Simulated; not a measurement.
# Ba3In2O6, a composed functional: a self-consistent calculation at fixed positions

Program: an electronic-structure code (development build), plane waves with its own PAW datasets. The cell is a known structure type with other elements put in, at an estimated volume, with no exact symmetry. It was generated, and needn't be a real material.

## Input

Lengths are in Å, energies in eV and positions fractional. Keys for the starting density, mixing and convergence are left out.

```yaml
crystal:
  lattice:
    - [0.03797644, 4.12930968, 0.01115744]
    - [4.1731345, 0.03797644, 0.07102732]
    - [1.9214557, 2.0547238, -10.76999628]
  atoms:
    - { symbol: Ba, position: [0.492143, 0.522196, 0.007321] }
    - { symbol: Ba, position: [0.297256, 0.335614, 0.378575] }
    - { symbol: Ba, position: [0.615897, 0.659337, 0.639308] }
    - { symbol: In, position: [0.084657, 0.062755, 0.801083] }
    - { symbol: In, position: [0.892314, 0.956397, 0.200549] }
    - { symbol: O, position: [0.612369, 0.0821, 0.832269] }
    - { symbol: O, position: [0.099374, 0.611192, 0.830487] }
    - { symbol: O, position: [0.410895, 0.845614, 0.174059] }
    - { symbol: O, position: [0.911534, 0.446061, 0.152899] }
    - { symbol: O, position: [0.182119, 0.207837, 0.612593] }
    - { symbol: O, position: [0.802786, 0.820643, 0.3774] }
kpoints:
  mp_grid: { grid: [5, 5, 2], shift: [0.5, 0.5, 0.5] }
magnetization:
  spin_polarized: false
scf:
  occupations: { method: fermi_dirac }
  lower_state_search: "off"
hamiltonian:
  pseudopotentials: { kind: paw }
  xc: { exchange: r2scan, correlation: pbesol }
basis:
  ecutwfc: 500
```

## Result

- Free energy: -32594.4952 eV per cell, -2963.1359 eV per atom (its zero depends on the PAW datasets)
- Energy extrapolated to zero smearing: -32594.4952 eV per cell
- Valence electrons: 92
- k-points at the start of the run: 25
- Spin: not polarised

Electrons near each atom are the smooth valence density's integral over a sphere (radii in Å: Ba 1.40, In 1.40, O 0.95). The spheres may overlap, only waves up to 11 Å⁻¹ are summed, and the values aren't ionic charges.

| Atom | Electrons |
|---|---|
| Ba 1 | 7.47 |
| Ba 2 | 7.38 |
| Ba 3 | 7.38 |
| In 4 | 12.17 |
| In 5 | 11.92 |
| O 6 | 5.77 |
| O 7 | 5.80 |
| O 8 | 5.73 |
| O 9 | 5.74 |
| O 10 | 5.71 |
| O 11 | 5.73 |

Long-wave Fourier components of the smooth valence density, as its integral over the cell times exp(-iG·r), in electrons:

| h k l | d, Å | Re | Im |
|---|---|---|---|
| 0 0 1 | 10.806 | 7.55 | 0.17 |
| 0 0 2 | 5.403 | -21.3 | -0.54 |
| 0 1 0 | 4.121 | 8.63 | 2.72 |
| 0 1 1 | 4.070 | 7.51 | 3.37 |
| 1 0 0 | 4.059 | 8.40 | -0.20 |
| 1 0 1 | 4.052 | 10.5 | 1.75 |
| 0 1 -1 | 3.664 | -7.91 | 1.72 |
| 0 0 3 | 3.602 | -16.5 | -2.01 |
| 1 0 -1 | 3.590 | -9.19 | 1.91 |
| 1 0 2 | 3.575 | -10.7 | 0.27 |
| 0 1 2 | 3.558 | -14.5 | 1.55 |
| 0 1 -2 | 3.054 | -16.2 | -5.73 |
| 1 0 -2 | 2.993 | -13.9 | -3.05 |
| 1 0 3 | 2.978 | -15.3 | -1.88 |

This state isn't known to be the ground state.
